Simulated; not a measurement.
# CdSmAg2, r2SCAN: a self-consistent calculation at fixed positions

Program: an electronic-structure code (development build), plane waves with its own PAW datasets. The cell is a known structure type with other elements put in, then strained and with its atoms displaced. It was generated, and needn't be a real material.

## Input

Lengths are in Å, energies in eV and positions fractional. Keys for the starting density, mixing and convergence are left out.

```yaml
crystal:
  lattice:
    - [0.085815, 3.586051, 3.64244]
    - [3.49149, 0.137132, 3.591123]
    - [3.521909, 3.565153, 0.106713]
  atoms:
    - { symbol: Cd, position: [0.993336, 0.033185, 0.983792] }
    - { symbol: Sm, position: [0.494953, 0.495727, 0.50087] }
    - { symbol: Ag, position: [0.286097, 0.221552, 0.252992] }
    - { symbol: Ag, position: [0.732564, 0.790384, 0.728954] }
kpoints:
  mp_grid: { grid: [5, 5, 5], shift: [0.5, 0.5, 0.0] }
magnetization:
  spin_polarized: false
scf:
  occupations: { method: fermi_dirac }
  lower_state_search: standard
hamiltonian:
  pseudopotentials: { kind: paw }
  xc: r2scan
basis:
  ecutwfc: 500
```

## Result

- Free energy: -31730.0514 eV per cell, -7932.5129 eV per atom (its zero depends on the PAW datasets)
- Energy extrapolated to zero smearing: -31729.9523 eV per cell
- Valence electrons: 74
- k-points at the start of the run: 63
- Spin: not polarised

Electrons near each atom are the smooth valence density's integral over a sphere (radii in Å: Cd 1.40, Sm 1.40, Ag 1.40). The spheres may overlap, only waves up to 11 Å⁻¹ are summed, and the values aren't ionic charges.

| Atom | Electrons |
|---|---|
| Cd 1 | 18.77 |
| Sm 2 | 13.74 |
| Ag 3 | 18.15 |
| Ag 4 | 18.15 |

Long-wave Fourier components of the smooth valence density, as its integral over the cell times exp(-iG·r), in electrons:

| h k l | d, Å | Re | Im |
|---|---|---|---|
| 1 1 1 | 4.180 | 5.67 | -1.67 |
| 1 0 0 | 4.045 | -0.16 | 0.61 |
| 0 0 1 | 4.017 | 2.54 | 1.54 |
| 0 1 0 | 3.969 | 11.0 | -3.79 |
| 1 1 0 | 3.560 | -3.34 | 0.82 |
| 1 0 1 | 3.503 | -2.60 | 2.43 |
| 0 1 1 | 3.462 | -3.07 | -1.89 |
| 2 1 1 | 2.554 | 40.7 | -1.78 |
| 1 1 2 | 2.504 | 40.3 | 1.14 |
| 1 2 1 | 2.501 | 39.5 | -4.22 |
| 1 0 -1 | 2.464 | 39.5 | -2.87 |
| 0 1 -1 | 2.443 | 37.9 | -5.17 |
| 1 -1 0 | 2.423 | 37.3 | 2.43 |
| 2 2 1 | 2.181 | 4.44 | -3.06 |

This state isn't known to be the ground state.
